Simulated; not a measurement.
# Ca3In2Cl2O5, LDA: a self-consistent calculation at fixed positions

Program: an electronic-structure code (development build), plane waves with its own PAW datasets. The cell is a known structure type with other elements put in, at an estimated volume, with no exact symmetry. It was generated, and needn't be a real material.

## Input

Lengths are in Å, energies in eV and positions fractional. Keys for the starting density, mixing and convergence are left out.

```yaml
crystal:
  lattice:
    - [0.0017007, 3.99117101, 0.00146201]
    - [3.99436356, 0.0017007, 0.00078471]
    - [1.99572475, 1.99213338, -11.76019752]
  atoms:
    - { symbol: Ca, position: [0.480254, 0.519867, 0.008633] }
    - { symbol: Ca, position: [0.345703, 0.375581, 0.331458] }
    - { symbol: Ca, position: [0.690815, 0.650614, 0.651534] }
    - { symbol: In, position: [0.056341, 0.063081, 0.840006] }
    - { symbol: In, position: [0.908712, 0.938271, 0.150592] }
    - { symbol: Cl, position: [0.162555, 0.243008, 0.609632] }
    - { symbol: Cl, position: [0.810634, 0.819691, 0.396165] }
    - { symbol: O, position: [0.565541, 0.076926, 0.826388] }
    - { symbol: O, position: [0.039745, 0.566702, 0.79672] }
    - { symbol: O, position: [0.376753, 0.891956, 0.181682] }
    - { symbol: O, position: [0.946118, 0.379123, 0.196923] }
    - { symbol: O, position: [0.044674, 0.040977, 0.990656] }
kpoints:
  mp_grid: { grid: [5, 5, 2], shift: [0.0, 0.5, 0.5] }
magnetization:
  spin_polarized: true
scf:
  occupations: { method: gaussian, width: 0.0547 }
hamiltonian:
  pseudopotentials: { kind: paw }
  xc: lda
basis:
  ecutwfc: 420
```

## Result

- Free energy: -21106.8592 eV per cell, -1758.9049 eV per atom (its zero depends on the PAW datasets)
- Energy extrapolated to zero smearing: -21106.8592 eV per cell
- Valence electrons: 100
- k-points at the start of the run: 25
- Spin: collinear, with every site's spin moment under 0.01 μB

Electrons near each atom are the smooth valence density's integral over a sphere (radii in Å: Ca 1.40, In 1.40, Cl 1.28, O 0.95). The spheres may overlap, only waves up to 11 Å⁻¹ are summed, and the values aren't ionic charges.

| Atom | Electrons |
|---|---|
| Ca 1 | 8.30 |
| Ca 2 | 8.41 |
| Ca 3 | 8.46 |
| In 4 | 12.60 |
| In 5 | 12.39 |
| Cl 6 | 6.28 |
| Cl 7 | 6.24 |
| O 8 | 5.69 |
| O 9 | 5.67 |
| O 10 | 5.69 |
| O 11 | 5.68 |
| O 12 | 5.86 |

Long-wave Fourier components of the smooth valence density, as its integral over the cell times exp(-iG·r), in electrons:

| h k l | d, Å | Re | Im |
|---|---|---|---|
| 0 0 1 | 11.761 | 17.6 | -0.10 |
| 0 0 2 | 5.881 | -15.0 | -1.49 |
| 0 1 0 | 3.938 | 8.67 | -0.84 |
| 0 1 1 | 3.938 | 14.5 | -1.07 |
| 1 0 0 | 3.935 | 13.9 | -0.52 |
| 1 0 1 | 3.934 | 6.22 | 0.10 |
| 0 0 3 | 3.920 | -7.42 | 0.43 |
| 0 1 -1 | 3.560 | 9.21 | -1.45 |
| 0 1 2 | 3.559 | 6.45 | 3.55 |
| 1 0 -1 | 3.558 | 6.93 | -5.28 |
| 1 0 2 | 3.556 | 0.73 | -1.59 |
| 0 1 -2 | 3.046 | -8.87 | -1.37 |
| 1 0 -2 | 3.045 | -12.4 | 0.65 |
| 0 1 3 | 3.044 | -14.4 | -0.39 |

This state isn't known to be the ground state.
